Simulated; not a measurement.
# Se, r2SCANh: a self-consistent calculation at fixed positions

Program: an electronic-structure code (development build), plane waves with its own PAW datasets. The cell is a known structure type with other elements put in, at an estimated volume. It was generated, and needn't be a real material.

## Input

Lengths are in Å, energies in eV and positions fractional. Keys for the starting density, mixing and convergence are left out.

```yaml
crystal:
  lattice:
    - [0.0, 2.367103, 2.367103]
    - [2.367103, 0.0, 2.367103]
    - [2.367103, 2.367103, 0.0]
  atoms:
    - { symbol: Se, position: [0.0, 0.0, 0.0] }
kpoints:
  mp_grid: { grid: [4, 4, 4], shift: [0, 0, 0] }
magnetization:
  spin_polarized: false
scf:
  occupations: { method: fermi_dirac, width: 0.0538 }
hamiltonian:
  pseudopotentials: { kind: paw }
  xc: r2scanh
basis:
  ecutwfc: 500
```

## Result

The hybrid ran on the mesh above. Its free energy and density were then corrected to a 7×7×7 mesh, by adding the change that an r2SCAN run showed between the two meshes.

- Free energy: -5476.4827 eV per cell, -5476.4827 eV per atom (its zero depends on the PAW datasets)
- Valence electrons: 16
- k-points at the start of the run: 8
- Spin: not polarised

Electrons near each atom are the smooth valence density's integral over a sphere (radii in Å: Se 1.40). The spheres may overlap, only waves up to 11 Å⁻¹ are summed, and the values aren't ionic charges.

| Atom | Electrons |
|---|---|
| Se 1 | 14.50 |

Long-wave Fourier components of the smooth valence density, as its integral over the cell times exp(-iG·r), in electrons:

| h k l | d, Å | Re | Im |
|---|---|---|---|
| 0 0 1 | 2.733 | 10.1 | 0.00 |
| 0 1 0 | 2.733 | 10.1 | 0.00 |
| 1 0 0 | 2.733 | 10.1 | 0.00 |
| 1 1 1 | 2.733 | 10.1 | 0.00 |
| 0 1 1 | 2.367 | 9.02 | 0.00 |
| 1 0 1 | 2.367 | 9.02 | 0.00 |
| 1 1 0 | 2.367 | 9.02 | 0.00 |
| 0 1 -1 | 1.674 | 6.46 | 0.00 |
| 1 0 -1 | 1.674 | 6.46 | 0.00 |
| 1 1 2 | 1.674 | 6.46 | 0.00 |
| 1 2 1 | 1.674 | 6.46 | 0.00 |
| 1 -1 0 | 1.674 | 6.46 | 0.00 |
| 2 1 1 | 1.674 | 6.46 | 0.00 |
| 0 1 2 | 1.427 | 5.31 | 0.00 |

This state isn't known to be the ground state.
